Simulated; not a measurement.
# Br5NOs6, a composed functional: a self-consistent calculation at fixed positions

Program: an electronic-structure code (development build), plane waves with its own PAW datasets. The system is an isolated atom, molecule or cluster in a periodic box.

## Input

Lengths are in Å, energies in eV and positions fractional. Keys for the starting density, mixing and convergence are left out.

```yaml
crystal:
  lattice:
    - [12.210386, 0.0, 0.0]
    - [0.0, 13.745467, 0.0]
    - [0.0, 0.0, 12.518033]
  atoms:
    - { symbol: Br, position: [0.685733844, 0.502737182, 0.325382447] }
    - { symbol: Br, position: [0.314266156, 0.377451892, 0.672664905] }
    - { symbol: Br, position: [0.681030717, 0.45166768, 0.693457354] }
    - { symbol: "N", position: [0.454446458, 0.602631317, 0.529118523] }
    - { symbol: Os, position: [0.58681347, 0.631578322, 0.53025119] }
    - { symbol: Os, position: [0.450893103, 0.616115184, 0.397066279] }
    - { symbol: Os, position: [0.317021986, 0.579100156, 0.524732126] }
    - { symbol: Os, position: [0.454100423, 0.583206257, 0.65832861] }
    - { symbol: Os, position: [0.487422085, 0.480960068, 0.510131243] }
    - { symbol: Os, position: [0.421293168, 0.720830799, 0.548943055] }
    - { symbol: Br, position: [0.544428396, 0.279169201, 0.472781285] }
    - { symbol: Br, position: [0.315932859, 0.424280915, 0.306542646] }
kpoints:
  mp_grid: { grid: [1, 1, 1], shift: [0.0, 0.0, 0.0] }
magnetization:
  spin_polarized: false
scf:
  occupations: { method: fermi_dirac }
  lower_state_search: "off"
hamiltonian:
  pseudopotentials: { kind: paw }
  xc: { exchange: r2scan, correlation: pbe }
basis:
  ecutwfc: 500
```

## Result

- Free energy: -82682.3989 eV per cell, -6890.1999 eV per atom (its zero depends on the PAW datasets)
- Energy extrapolated to zero smearing: -82682.1057 eV per cell
- Valence electrons: 136
- k-points at the start of the run: 1
- Spin: not polarised

Electrons near each atom are the smooth valence density's integral over a sphere (radii in Å: Br 1.40, N 1.02, Os 1.40). The spheres may overlap, only waves up to 11 Å⁻¹ are summed, and the values aren't ionic charges.

| Atom | Electrons |
|---|---|
| Br 1 | 5.92 |
| Br 2 | 5.92 |
| Br 3 | 5.92 |
| N 4 | 8.02 |
| Os 5 | 16.02 |
| Os 6 | 16.04 |
| Os 7 | 15.89 |
| Os 8 | 16.13 |
| Os 9 | 15.63 |
| Os 10 | 16.04 |
| Br 11 | 5.99 |
| Br 12 | 5.92 |

Long-wave Fourier components of the smooth valence density, as its integral over the cell times exp(-iG·r), in electrons:

| h k l | d, Å | Re | Im |
|---|---|---|---|
| 0 1 0 | 13.745 | -96.5 | 36.0 |
| 0 0 1 | 12.518 | -103 | 14.1 |
| 1 0 0 | 12.210 | -99.2 | -22.9 |
| 0 1 1 | 9.255 | 64.0 | -43.5 |
| 0 1 -1 | 9.255 | 76.4 | -25.4 |
| 1 1 0 | 9.129 | 78.0 | -17.7 |
| 1 -1 0 | 9.129 | 57.9 | 47.4 |
| 1 0 1 | 8.741 | 82.8 | 7.70 |
| 1 0 -1 | 8.741 | 75.4 | 30.5 |
| 1 1 1 | 7.376 | -58.2 | 25.4 |
| 1 1 -1 | 7.376 | -68.0 | 4.78 |
| 1 -1 1 | 7.376 | -49.4 | -35.9 |
| 1 -1 -1 | 7.376 | -33.8 | -46.9 |
| 0 2 0 | 6.873 | 26.0 | -42.0 |

This state isn't known to be the ground state.
